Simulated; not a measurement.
# Co2FeBC5N6, PBE: a self-consistent calculation at fixed positions

Program: an electronic-structure code (development build), plane waves with its own PAW datasets. The cell is a crystal's, with a point defect. It was generated, and needn't be a real material.

## Input

Lengths are in Å, energies in eV and positions fractional. Keys for the starting density, mixing and convergence are left out.

```yaml
crystal:
  lattice:
    - [-0.009361, 4.980601, 4.98362]
    - [4.978652, -0.006856, 4.981116]
    - [4.974982, 4.974427, -0.003187]
  atoms:
    - { symbol: Co, position: [0.498464, 0.512544, 0.483167] }
    - { symbol: Co, position: [0.26208, 0.247666, 0.24788] }
    - { symbol: Fe, position: [0.004598, 0.028914, 0.991314] }
    - { symbol: B, position: [0.789016, 0.168723, 0.197558] }
    - { symbol: C, position: [0.813847, 0.19475, 0.797838] }
    - { symbol: C, position: [0.196755, 0.832, 0.806008] }
    - { symbol: C, position: [0.208621, 0.817219, 0.168487] }
    - { symbol: C, position: [0.820914, 0.804, 0.187809] }
    - { symbol: C, position: [0.182034, 0.184831, 0.809645] }
    - { symbol: "N", position: [0.667954, 0.346074, 0.321475] }
    - { symbol: "N", position: [0.704778, 0.292846, 0.674346] }
    - { symbol: "N", position: [0.322273, 0.662762, 0.716914] }
    - { symbol: "N", position: [0.331693, 0.67949, 0.295543] }
    - { symbol: "N", position: [0.694505, 0.681875, 0.300151] }
    - { symbol: "N", position: [0.335899, 0.293163, 0.683728] }
kpoints:
  mp_grid: { grid: [3, 3, 3], shift: [0.0, 0.0, 0.5] }
magnetization:
  spin_polarized: false
scf:
  occupations: { method: fermi_dirac }
  lower_state_search: "off"
hamiltonian:
  pseudopotentials: { kind: paw }
  xc: pbe
basis:
  ecutwfc: 420
```

## Result

- Free energy: -18431.5511 eV per cell, -1228.7701 eV per atom (its zero depends on the PAW datasets)
- Energy extrapolated to zero smearing: -18431.2321 eV per cell
- Valence electrons: 103
- k-points at the start of the run: 14
- Spin: not polarised

Electrons near each atom are the smooth valence density's integral over a sphere (radii in Å: Co 1.39, Fe 1.40, B 1.15, C 1.06, N 1.02). The spheres may overlap, only waves up to 11 Å⁻¹ are summed, and the values aren't ionic charges.

| Atom | Electrons |
|---|---|
| Co 1 | 18.78 |
| Co 2 | 15.60 |
| Fe 3 | 17.79 |
| B 4 | 3.10 |
| C 5 | 4.61 |
| C 6 | 4.07 |
| C 7 | 4.29 |
| C 8 | 4.25 |
| C 9 | 4.34 |
| N 10 | 4.97 |
| N 11 | 5.34 |
| N 12 | 5.02 |
| N 13 | 5.27 |
| N 14 | 5.23 |
| N 15 | 5.05 |

Long-wave Fourier components of the smooth valence density, as its integral over the cell times exp(-iG·r), in electrons:

| h k l | d, Å | Re | Im |
|---|---|---|---|
| 1 0 0 | 5.760 | -6.79 | -16.1 |
| 0 1 0 | 5.756 | -4.14 | -16.2 |
| 0 0 1 | 5.750 | -2.87 | -14.8 |
| 1 1 1 | 5.745 | -3.20 | 13.4 |
| 1 1 0 | 4.984 | 32.1 | -3.96 |
| 0 1 1 | 4.981 | 34.9 | 3.17 |
| 1 0 1 | 4.981 | 32.0 | 1.94 |
| 1 -1 0 | 3.527 | 35.7 | 0.53 |
| 1 0 -1 | 3.525 | 34.5 | -6.64 |
| 0 1 -1 | 3.523 | 31.4 | -4.56 |
| 2 1 1 | 3.523 | 33.0 | -3.24 |
| 1 2 1 | 3.521 | 36.0 | -3.68 |
| 1 1 2 | 3.518 | 34.7 | 1.74 |
| 1 -1 -1 | 3.007 | 1.77 | 16.5 |

This state isn't known to be the ground state.
